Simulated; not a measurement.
# Bi2F6, a composed functional: a self-consistent calculation at fixed positions

Program: an electronic-structure code (development build), plane waves with its own PAW datasets. The cell is a known structure type with other elements put in, at an estimated volume. It was generated, and needn't be a real material.

## Input

Lengths are in Å, energies in eV and positions fractional. Keys for the starting density, mixing and convergence are left out.

```yaml
crystal:
  lattice:
    - [2.071223, 3.587461, 0.0]
    - [-2.071223, 3.587461, 0.0]
    - [0.0, 0.0, 7.344155]
  atoms:
    - { symbol: Bi, position: [0.33333, 0.33334, 0.25] }
    - { symbol: Bi, position: [0.66666, 0.66667, 0.75] }
    - { symbol: F, position: [0.0, 0.0, 0.25] }
    - { symbol: F, position: [0.0, 0.0, 0.75] }
    - { symbol: F, position: [0.33333, 0.33334, 0.57] }
    - { symbol: F, position: [0.66666, 0.66667, 0.07] }
    - { symbol: F, position: [0.33333, 0.33334, 0.93] }
    - { symbol: F, position: [0.66667, 0.66667, 0.43] }
kpoints:
  mp_grid: { grid: [3, 3, 2], shift: [0, 0, 0] }
magnetization:
  spin_polarized: false
scf:
  occupations: { method: gaussian, width: 0.0121 }
hamiltonian:
  pseudopotentials: { kind: paw }
  xc: { preset: r2scan0, exx: 0.352 }
basis:
  ecutwfc: 500
```

## Result

The hybrid ran on the mesh above. Its free energy and density were then corrected to a 5×5×3 mesh, by adding the change that an r2SCAN run showed between the two meshes.

- Free energy: -29672.0646 eV per cell, -3709.0081 eV per atom (its zero depends on the PAW datasets)
- Valence electrons: 72
- k-points at the start of the run: 6
- Spin: not polarised

Electrons near each atom are the smooth valence density's integral over a sphere (radii in Å: Bi 1.40, F 0.96). The spheres may overlap, only waves up to 11 Å⁻¹ are summed, and the values aren't ionic charges.

| Atom | Electrons |
|---|---|
| Bi 1 | 12.23 |
| Bi 2 | 12.23 |
| F 3 | 6.77 |
| F 4 | 6.77 |
| F 5 | 6.76 |
| F 6 | 6.76 |
| F 7 | 6.76 |
| F 8 | 6.76 |

Long-wave Fourier components of the smooth valence density, as its integral over the cell times exp(-iG·r), in electrons:

| h k l | d, Å | Re | Im |
|---|---|---|---|
| 0 0 2 | 3.672 | -14.9 | 0.00 |
| 1 1 0 | 3.587 | -9.10 | 0.00 |
| 0 1 0 | 3.587 | -9.10 | 0.00 |
| 1 0 0 | 3.587 | -9.10 | 0.00 |
| 1 1 1 | 3.223 | 5.90 | 0.00 |
| 1 1 -1 | 3.223 | -5.90 | 0.00 |
| 0 1 1 | 3.223 | -5.90 | 0.00 |
| 0 1 -1 | 3.223 | 5.90 | 0.00 |
| 1 0 1 | 3.223 | -5.90 | 0.00 |
| 1 0 -1 | 3.223 | 5.90 | 0.00 |
| 0 1 2 | 2.566 | -9.92 | 0.00 |
| 0 1 -2 | 2.566 | -9.92 | 0.00 |
| 1 0 2 | 2.566 | -9.92 | 0.00 |
| 1 0 -2 | 2.566 | -9.92 | 0.00 |

This state isn't known to be the ground state.
